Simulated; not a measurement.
# PdLi2O2, r2SCAN with spin-orbit coupling: a self-consistent calculation at fixed positions

Program: an electronic-structure code (development build), plane waves with its own PAW datasets. The cell is strained, with displaced atoms. It was generated, and needn't be a real material.

## Input

Lengths are in Å, energies in eV and positions fractional. Keys for the starting density, mixing and convergence are left out.

```yaml
crystal:
  lattice:
    - [0.046387, 3.037105, 0.012981]
    - [3.641408, 0.058315, -0.075762]
    - [1.93864, 1.527303, -4.539417]
  atoms:
    - { symbol: Pd, position: [0.990333, 0.00128, 0.003319], spin: 1, spin_axis: [0.3752, 0.29559, -0.87855] }
    - { symbol: Li, position: [0.270964, 0.283923, 0.461654] }
    - { symbol: Li, position: [0.761082, 0.728237, 0.520615] }
    - { symbol: O, position: [0.646104, 0.128284, 0.716271] }
    - { symbol: O, position: [0.327515, 0.842731, 0.287066] }
kpoints:
  mp_grid: { grid: [6, 5, 4], shift: [0.5, 0.5, 0.0] }
magnetization:
  noncollinear: true
  spin_orbit: true
scf:
  occupations: { method: cold, width: 0.0605 }
hamiltonian:
  pseudopotentials: { kind: paw_fr }
  xc: r2scan
basis:
  ecutwfc: 500
```

## Result

- Free energy: -8527.4608 eV per cell, -1705.4922 eV per atom (its zero depends on the PAW datasets)
- Energy extrapolated to zero smearing: -8527.4608 eV per cell
- Valence electrons: 36
- k-points at the start of the run: 120
- Spin: spinor wavefunctions, with every site's spin moment under 0.01 μB

Electrons near each atom are the smooth valence density's integral over a sphere (radii in Å: Pd 1.40, Li 1.40, O 0.95). The spheres may overlap, only waves up to 11 Å⁻¹ are summed, and the values aren't ionic charges.

| Atom | Electrons |
|---|---|
| Pd 1 | 17.82 |
| Li 2 | 4.09 |
| Li 3 | 4.31 |
| O 4 | 5.78 |
| O 5 | 5.82 |

Long-wave Fourier components of the smooth valence density, as the integral over the cell of the density times exp(-iG·r), in electrons:

| h k l | d, Å | Re | Im |
|---|---|---|---|
| 0 0 1 | 4.505 | 7.69 | -0.53 |
| 0 1 1 | 3.423 | 18.6 | 0.11 |
| 0 1 0 | 3.325 | 17.6 | 0.48 |
| 1 0 0 | 2.885 | 6.48 | 0.30 |
| 1 0 1 | 2.869 | 4.54 | 0.02 |
| 1 1 1 | 2.368 | 5.26 | -1.21 |
| 0 1 2 | 2.365 | 3.08 | -0.90 |
| 1 -1 0 | 2.295 | 4.97 | 0.47 |
| 0 1 -1 | 2.270 | 3.46 | -0.64 |
| 0 0 2 | 2.252 | 5.52 | 0.10 |
| 1 0 -1 | 2.146 | 15.3 | 1.19 |
| 1 0 2 | 2.125 | 15.0 | 0.53 |
| 1 1 2 | 2.113 | 5.82 | 0.31 |
| 1 1 0 | 2.079 | 6.97 | 1.20 |

This state isn't known to be the ground state.
